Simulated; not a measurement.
# Pb3U, HSE06: a self-consistent calculation at fixed positions

Program: an electronic-structure code (development build), plane waves with its own PAW datasets. The cell matches entry 1522379 of the Crystallography Open Database, at 1.017 times its volume per atom.

## Input

Lengths are in Å, energies in eV and positions fractional. Keys for the starting density, mixing and convergence are left out.

```yaml
crystal:
  lattice:
    - [4.818363, 0.0, 0.0]
    - [0.0, 4.818363, 0.0]
    - [0.0, 0.0, 4.818363]
  atoms:
    - { symbol: Pb, position: [0.0, 0.5, 0.5] }
    - { symbol: Pb, position: [0.5, 0.0, 0.5] }
    - { symbol: Pb, position: [0.5, 0.5, 0.0] }
    - { symbol: U, position: [0.0, 0.0, 0.0] }
kpoints:
  mp_grid: { grid: [2, 2, 2], shift: [0, 0, 0] }
magnetization:
  spin_polarized: false
scf:
  occupations: { method: fermi_dirac, width: 0.0354 }
hamiltonian:
  pseudopotentials: { kind: paw }
  xc: hse06
basis:
  ecutwfc: 420
```

## Result

The hybrid ran on the mesh above. Its free energy and density were then corrected to a 4×4×4 mesh, by adding the change that a PBE run showed between the two meshes.

- Free energy: -49818.9394 eV per cell, -12454.7348 eV per atom (its zero depends on the PAW datasets)
- Valence electrons: 56
- Spin: not polarised

Electrons near each atom are the smooth valence density's integral over a sphere (radii in Å: Pb 1.40, U 1.40). The spheres may overlap, only waves up to 11 Å⁻¹ are summed, and the values aren't ionic charges.

| Atom | Electrons |
|---|---|
| Pb 1 | 12.10 |
| Pb 2 | 12.09 |
| Pb 3 | 12.11 |
| U 4 | 10.77 |

Long-wave Fourier components of the smooth valence density, as the integral over the cell of the density times exp(-iG·r), in electrons:

| h k l | d, Å | Re | Im |
|---|---|---|---|
| 0 0 1 | 4.818 | -1.26 | 0.00 |
| 0 1 0 | 4.818 | -1.27 | 0.00 |
| 1 0 0 | 4.818 | -1.30 | 0.00 |
| 0 1 1 | 3.407 | -2.02 | 0.00 |
| 0 1 -1 | 3.407 | -2.02 | 0.00 |
| 1 0 1 | 3.407 | -2.05 | 0.00 |
| 1 0 -1 | 3.407 | -2.05 | 0.00 |
| 1 1 0 | 3.407 | -2.06 | 0.00 |
| 1 -1 0 | 3.407 | -2.06 | 0.00 |
| 1 1 1 | 2.782 | 25.4 | 0.00 |
| 1 1 -1 | 2.782 | 25.4 | 0.00 |
| 1 -1 1 | 2.782 | 25.4 | 0.00 |
| 1 -1 -1 | 2.782 | 25.4 | 0.00 |
| 0 0 2 | 2.409 | 20.7 | 0.00 |

A later search on this cell and these settings reached a state 22 meV per atom lower, so the state above isn't the ground state.
